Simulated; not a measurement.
# Cd2Cl2O2H2, a composed functional: a self-consistent calculation at fixed positions

Program: an electronic-structure code (development build), plane waves with its own PAW datasets. The cell is strained, with displaced atoms. It was generated, and needn't be a real material.

## Input

Lengths are in Å, energies in eV and positions fractional. Keys for the starting density, mixing and convergence are left out.

```yaml
crystal:
  lattice:
    - [1.818129, 3.125357, -0.013958]
    - [-1.781219, 3.104047, 0.003285]
    - [-0.048382, -0.017291, 10.086875]
  atoms:
    - { symbol: Cd, position: [0.317745, 0.335721, 0.009867] }
    - { symbol: Cd, position: [0.666369, 0.678612, 0.492627] }
    - { symbol: Cl, position: [0.325252, 0.326608, 0.33267] }
    - { symbol: Cl, position: [0.663902, 0.678831, 0.834265] }
    - { symbol: O, position: [0.986022, 0.015031, 0.095951] }
    - { symbol: O, position: [0.017219, 0.999784, 0.592757] }
    - { symbol: H, position: [0.983541, 0.993585, 0.997939] }
    - { symbol: H, position: [0.018623, 0.984948, 0.500135] }
kpoints:
  mp_grid: { grid: [6, 6, 2], shift: [0.0, 0.5, 0.0] }
magnetization:
  spin_polarized: false
scf:
  occupations: { method: fermi_dirac }
  lower_state_search: "off"
hamiltonian:
  pseudopotentials: { kind: paw }
  xc:
    exchange: { pbe: { weight: 1.0, kappa: 0.823, mu: 0.2782 } }
    correlation: pbe
basis:
  ecutwfc: 420
```

## Result

- Free energy: -19961.5867 eV per cell, -2495.1983 eV per atom (its zero depends on the PAW datasets)
- Energy extrapolated to zero smearing: -19961.5867 eV per cell
- Valence electrons: 68
- k-points at the start of the run: 36
- Spin: not polarised

Electrons near each atom are the smooth valence density's integral over a sphere (radii in Å: Cd 1.40, Cl 1.28, O 0.95, H 0.66). The spheres may overlap, only waves up to 11 Å⁻¹ are summed, and the values aren't ionic charges.

| Atom | Electrons |
|---|---|
| Cd 1 | 18.76 |
| Cd 2 | 18.75 |
| Cl 3 | 6.25 |
| Cl 4 | 6.21 |
| O 5 | 5.80 |
| O 6 | 5.82 |
| H 7 | 1.06 |
| H 8 | 1.22 |

Long-wave Fourier components of the smooth valence density, as its integral over the cell times exp(-iG·r), in electrons:

| h k l | d, Å | Re | Im |
|---|---|---|---|
| 0 0 1 | 10.086 | -0.02 | -2.15 |
| 0 0 2 | 5.043 | 33.8 | -1.11 |
| 0 0 3 | 3.362 | -0.40 | -4.44 |
| 1 0 0 | 3.132 | -5.95 | -0.86 |
| 1 1 0 | 3.115 | -9.49 | -0.59 |
| 0 1 0 | 3.100 | -6.03 | 0.28 |
| 1 0 -1 | 3.000 | 6.03 | -20.3 |
| 1 0 1 | 2.983 | -3.95 | -19.4 |
| 1 1 -1 | 2.979 | -5.46 | 18.8 |
| 1 1 1 | 2.973 | 5.22 | 20.4 |
| 0 1 1 | 2.969 | -6.81 | -20.0 |
| 0 1 -1 | 2.958 | 4.59 | -21.4 |
| 1 0 -2 | 2.673 | -3.39 | 9.60 |
| 1 1 -2 | 2.654 | -10.1 | 9.99 |

This state isn't known to be the ground state.
